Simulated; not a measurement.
# FeO3La, RPBE with spin-orbit coupling: a self-consistent calculation at fixed positions

Program: an electronic-structure code (development build), plane waves with its own PAW datasets. The cell is strained, with displaced atoms. It was generated, and needn't be a real material.

## Input

Lengths are in Å, energies in eV and positions fractional. Keys for the starting density, mixing and convergence are left out.

```yaml
crystal:
  lattice:
    - [3.776777, 0.11922, -0.07192]
    - [0.11922, 4.043666, 0.089704]
    - [-0.07192, 0.089704, 3.942843]
  atoms:
    - { symbol: Fe, position: [0.521642, 0.497251, 0.504862], spin: 4, spin_axis: [0.29432, 0.70136, -0.64921] }
    - { symbol: O, position: [0.482354, 0.478864, 0.949102] }
    - { symbol: O, position: [0.95432, 0.474591, 0.509223] }
    - { symbol: O, position: [0.506684, 0.021808, 0.390409] }
    - { symbol: La, position: [0.082879, 0.974699, 0.00443] }
kpoints:
  mp_grid: { grid: [5, 5, 5], shift: [0.0, 0.0, 0.0] }
magnetization:
  noncollinear: true
  spin_orbit: true
scf:
  occupations: { method: fermi_dirac }
hamiltonian:
  pseudopotentials: { kind: paw_fr }
  xc: rpbe
basis:
  ecutwfc: 420
```

## Result

- Free energy: -12460.5843 eV per cell, -2492.1169 eV per atom (its zero depends on the PAW datasets)
- Energy extrapolated to zero smearing: -12460.5394 eV per cell
- Valence electrons: 45
- k-points at the start of the run: 125
- Spin: spinor wavefunctions
- Total spin moment of the cell: about (0.8, 3.0, -0.2) μB

Electrons near each atom are the smooth valence density's integral over a sphere (radii in Å: Fe 1.40, O 0.95, La 1.40). The spheres may overlap, only waves up to 11 Å⁻¹ are summed, and the values aren't ionic charges. The spin moments are the program's own, under a smooth weight round each atom that overlaps its neighbours', so an atom can show some of a neighbour's spin and they needn't add up to the total.

| Atom | Electrons | Spin moment (x, y, z), μB |
|---|---|---|
| Fe 1 | 17.20 | 0.66, 2.49, -0.14 |
| O 2 | 5.75 | 0.10, 0.39, -0.02 |
| O 3 | 5.81 | 0.14, 0.52, -0.03 |
| O 4 | 5.72 | 0.07, 0.24, -0.01 |
| La 5 | 8.27 | 0.00, 0.01, 0.00 |

Long-wave Fourier components of the smooth valence density, as the integral over the cell of the density times exp(-iG·r), in electrons:

| h k l | d, Å | Re | Im |
|---|---|---|---|
| 0 1 0 | 4.035 | -12.1 | -1.48 |
| 0 0 1 | 3.938 | -11.2 | -1.15 |
| 1 0 0 | 3.769 | -12.9 | -0.01 |
| 0 1 1 | 2.886 | 11.5 | -3.50 |
| 1 1 0 | 2.844 | 10.3 | -2.70 |
| 1 0 -1 | 2.778 | 8.85 | -6.26 |
| 0 1 -1 | 2.754 | 11.2 | 6.03 |
| 1 -1 0 | 2.673 | 8.82 | -4.67 |
| 1 0 1 | 2.671 | 8.68 | -3.63 |
| 1 1 1 | 2.309 | 2.31 | 5.69 |
| 1 1 -1 | 2.302 | 1.84 | -1.20 |
| 1 -1 -1 | 2.274 | 2.26 | -2.75 |
| 1 -1 1 | 2.153 | 1.50 | 4.06 |
| 0 2 0 | 2.017 | 18.6 | 1.66 |

This state isn't known to be the ground state.
